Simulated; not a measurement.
# LaBAl2Ru2, PBE with spin-orbit coupling: a self-consistent calculation at fixed positions

Program: an electronic-structure code (development build), plane waves with its own PAW datasets. The cell is strained, with displaced atoms. It was generated, and needn't be a real material.

## Input

Lengths are in Å, energies in eV and positions fractional. Keys for the starting density, mixing and convergence are left out.

```yaml
crystal:
  lattice:
    - [4.205023, -0.051887, 0.025829]
    - [-0.051887, 4.217566, 0.058309]
    - [0.034729, 0.078401, 5.594875]
  atoms:
    - { symbol: La, position: [0.011282, 0.993634, 0.489681] }
    - { symbol: B, position: [0.01337, 0.00874, 0.000509] }
    - { symbol: Al, position: [0.518458, 0.491877, 0.283733] }
    - { symbol: Al, position: [0.507365, 0.483945, 0.743641] }
    - { symbol: Ru, position: [0.007123, 0.477379, 0.027952] }
    - { symbol: Ru, position: [0.505209, 0.954527, 0.003167] }
kpoints:
  mp_grid: { grid: [4, 4, 3], shift: [0.0, 0.0, 0.0] }
magnetization:
  noncollinear: true
  spin_orbit: true
scf:
  occupations: { method: methfessel_paxton, width: 0.1064 }
hamiltonian:
  pseudopotentials: { kind: paw_fr }
  xc: pbe
basis:
  ecutwfc: 420
```

## Result

- Free energy: -19250.1302 eV per cell, -3208.3550 eV per atom (its zero depends on the PAW datasets)
- Energy extrapolated to zero smearing: -19250.1304 eV per cell
- Valence electrons: 52
- k-points at the start of the run: 26
- Spin: spinor wavefunctions, with every site's spin moment under 0.01 μB

Electrons near each atom are the smooth valence density's integral over a sphere (radii in Å: La 1.40, B 1.15, Al 1.40, Ru 1.40). The spheres may overlap, only waves up to 11 Å⁻¹ are summed, and the values aren't ionic charges.

| Atom | Electrons |
|---|---|
| La 1 | 8.27 |
| B 2 | 3.16 |
| Al 3 | 2.47 |
| Al 4 | 2.37 |
| Ru 5 | 15.45 |
| Ru 6 | 15.43 |

Long-wave Fourier components of the smooth valence density, as its integral over the cell times exp(-iG·r), in electrons:

| h k l | d, Å | Re | Im |
|---|---|---|---|
| 0 0 1 | 5.593 | 21.2 | -3.18 |
| 0 1 0 | 4.215 | 5.29 | 1.67 |
| 1 0 0 | 4.204 | 5.63 | -0.54 |
| 0 1 1 | 3.413 | -3.36 | 2.61 |
| 1 0 1 | 3.381 | -3.21 | -1.97 |
| 1 0 -1 | 3.340 | -3.06 | 2.06 |
| 0 1 -1 | 3.322 | -2.92 | -0.08 |
| 1 -1 0 | 3.014 | -12.4 | 4.25 |
| 1 1 0 | 2.940 | -12.5 | -3.69 |
| 0 0 2 | 2.796 | 21.3 | -2.88 |
| 1 -1 -1 | 2.666 | -18.8 | 3.19 |
| 1 -1 1 | 2.642 | -18.0 | 5.98 |
| 1 1 1 | 2.634 | -18.8 | -1.61 |
| 1 1 -1 | 2.572 | -17.7 | -4.35 |

This state isn't known to be the ground state.
